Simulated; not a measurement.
# NS2Cl6SbSe, PBE: a self-consistent calculation at fixed positions

Program: an electronic-structure code (development build), plane waves with its own PAW datasets. The cell is a crystal's, with a point defect. It was generated, and needn't be a real material.

## Input

Lengths are in Å, energies in eV and positions fractional. Keys for the starting density, mixing and convergence are left out.

```yaml
crystal:
  lattice:
    - [0.005169, -0.000576, 7.310779]
    - [4.814478, -4.130429, 3.659114]
    - [4.804415, 4.124724, -3.652315]
  atoms:
    - { symbol: "N", position: [0.997945, 0.506191, 0.502993] }
    - { symbol: S, position: [0.190826, 0.316349, 0.68851] }
    - { symbol: S, position: [0.818976, 0.680724, 0.321796] }
    - { symbol: Cl, position: [0.302619, 0.699887, 0.29352] }
    - { symbol: Cl, position: [0.707274, 0.306124, 0.709458] }
    - { symbol: Sb, position: [0.0091, 0.979268, 0.015099] }
    - { symbol: Cl, position: [0.242891, 0.18924, 0.170555] }
    - { symbol: Cl, position: [0.237255, 0.825341, 0.818898] }
    - { symbol: Cl, position: [0.765456, 0.183474, 0.171596] }
    - { symbol: Cl, position: [0.770086, 0.826039, 0.834139] }
    - { symbol: Se, position: [0.323008, 0.923265, 0.534557] }
kpoints:
  mp_grid: { grid: [4, 3, 3], shift: [0.5, 0.0, 0.5] }
magnetization:
  spin_polarized: true
scf:
  occupations: { method: fermi_dirac, width: 0.0253 }
hamiltonian:
  pseudopotentials: { kind: paw }
  xc: pbe
total_charge: 1
basis:
  ecutwfc: 420
```

## Result

- Free energy: -20621.9479 eV per cell, -1874.7225 eV per atom (its zero depends on the PAW datasets)
- Energy extrapolated to zero smearing: -20621.9472 eV per cell
- Valence electrons: 89
- k-points at the start of the run: 18
- Spin: collinear
- Total spin moment of the cell: about 1.0 μB

Electrons near each atom are the smooth valence density's integral over a sphere (radii in Å: N 1.02, S 1.32, Cl 1.28, Sb 1.40, Se 1.40). The spheres may overlap, only waves up to 11 Å⁻¹ are summed, and the values aren't ionic charges. The spin moments are the program's own, from other spheres that don't overlap.

| Atom | Electrons | Spin moment, μB |
|---|---|---|
| N 1 | 5.36 | 0.02 |
| S 2 | 5.65 | -0.01 |
| S 3 | 5.89 | 0.01 |
| Cl 4 | 6.27 | 0.03 |
| Cl 5 | 6.11 | 0.00 |
| Sb 6 | 13.16 | -0.01 |
| Cl 7 | 6.08 | 0.05 |
| Cl 8 | 6.13 | 0.06 |
| Cl 9 | 6.16 | 0.02 |
| Cl 10 | 6.23 | 0.05 |
| Se 11 | 14.69 | 0.33 |

Long-wave Fourier components of the smooth valence density, as its integral over the cell times exp(-iG·r), in electrons:

| h k l | d, Å | Re | Im |
|---|---|---|---|
| 0 1 0 | 6.268 | 23.0 | 7.71 |
| 0 0 1 | 6.261 | -1.55 | 2.38 |
| 1 1 0 | 5.824 | 11.5 | -12.9 |
| 1 0 -1 | 5.816 | 14.4 | 13.8 |
| 1 1 -1 | 5.473 | 14.8 | 15.1 |
| 1 0 0 | 5.473 | 12.6 | -12.8 |
| 0 1 1 | 4.809 | 8.70 | -3.56 |
| 0 1 -1 | 4.127 | 11.1 | -6.48 |
| 2 1 -1 | 3.655 | 23.0 | -0.53 |
| 1 2 0 | 3.616 | 18.2 | -7.91 |
| 1 1 1 | 3.613 | 15.3 | 12.2 |
| 1 -1 -1 | 3.612 | 20.2 | 8.51 |
| 1 0 -2 | 3.610 | 13.5 | -9.94 |
| 1 2 -1 | 3.369 | -4.54 | 12.3 |

This state isn't known to be the ground state.
